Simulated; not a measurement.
# SiMn, a composed functional: a self-consistent calculation at fixed positions

Program: an electronic-structure code (development build), plane waves with its own PAW datasets. The system is an isolated atom, molecule or cluster in a periodic box.

## Input

Lengths are in Å, energies in eV and positions fractional. Keys for the starting density, mixing and convergence are left out.

```yaml
crystal:
  lattice:
    - [9.232065, 0.0, 0.0]
    - [0.0, 9.765075, 0.0]
    - [0.0, 0.0, 12.307349]
  atoms:
    - { symbol: Si, position: [0.382032, 0.511574, 0.673339] }
    - { symbol: Mn, position: [0.476175, 0.579858, 0.433429] }
kpoints:
  mp_grid: { grid: [1, 1, 1], shift: [0.0, 0.0, 0.0] }
magnetization:
  spin_polarized: false
scf:
  occupations: { method: fermi_dirac }
  lower_state_search: "off"
hamiltonian:
  pseudopotentials: { kind: paw }
  xc: { exchange: r2scan, correlation: pbe }
basis:
  ecutwfc: 500
```

## Result

- Free energy: -4530.2741 eV per cell, -2265.1371 eV per atom (its zero depends on the PAW datasets)
- Energy extrapolated to zero smearing: -4530.1761 eV per cell
- Valence electrons: 19
- k-points at the start of the run: 1
- Spin: not polarised

Electrons near each atom are the smooth valence density's integral over a sphere (radii in Å: Si 1.40, Mn 1.40). The spheres may overlap, only waves up to 11 Å⁻¹ are summed, and the values aren't ionic charges.

| Atom | Electrons |
|---|---|
| Si 1 | 2.54 |
| Mn 2 | 13.71 |

Long-wave Fourier components of the smooth valence density, as its integral over the cell times exp(-iG·r), in electrons:

| h k l | d, Å | Re | Im |
|---|---|---|---|
| 0 0 1 | 12.307 | -15.1 | -2.48 |
| 0 1 0 | 9.765 | -16.0 | 7.07 |
| 1 0 0 | 9.232 | -16.7 | -4.56 |
| 0 1 1 | 7.650 | 15.1 | -4.18 |
| 0 1 -1 | 7.650 | 10.3 | -8.28 |
| 1 0 1 | 7.385 | 14.8 | 6.29 |
| 1 0 -1 | 7.385 | 12.6 | -0.42 |
| 1 1 0 | 6.709 | 15.3 | -2.72 |
| 1 -1 0 | 6.709 | 12.9 | 10.5 |
| 0 0 2 | 6.154 | 7.62 | 7.51 |
| 1 1 1 | 5.890 | -15.9 | 0.31 |
| 1 1 -1 | 5.890 | -9.24 | 6.46 |
| 1 -1 1 | 5.890 | -9.20 | -10.9 |
| 1 -1 -1 | 5.890 | -12.0 | -5.78 |

A later search on this cell and these settings reached a state 1.1 meV per atom lower, so the state above isn't the ground state.
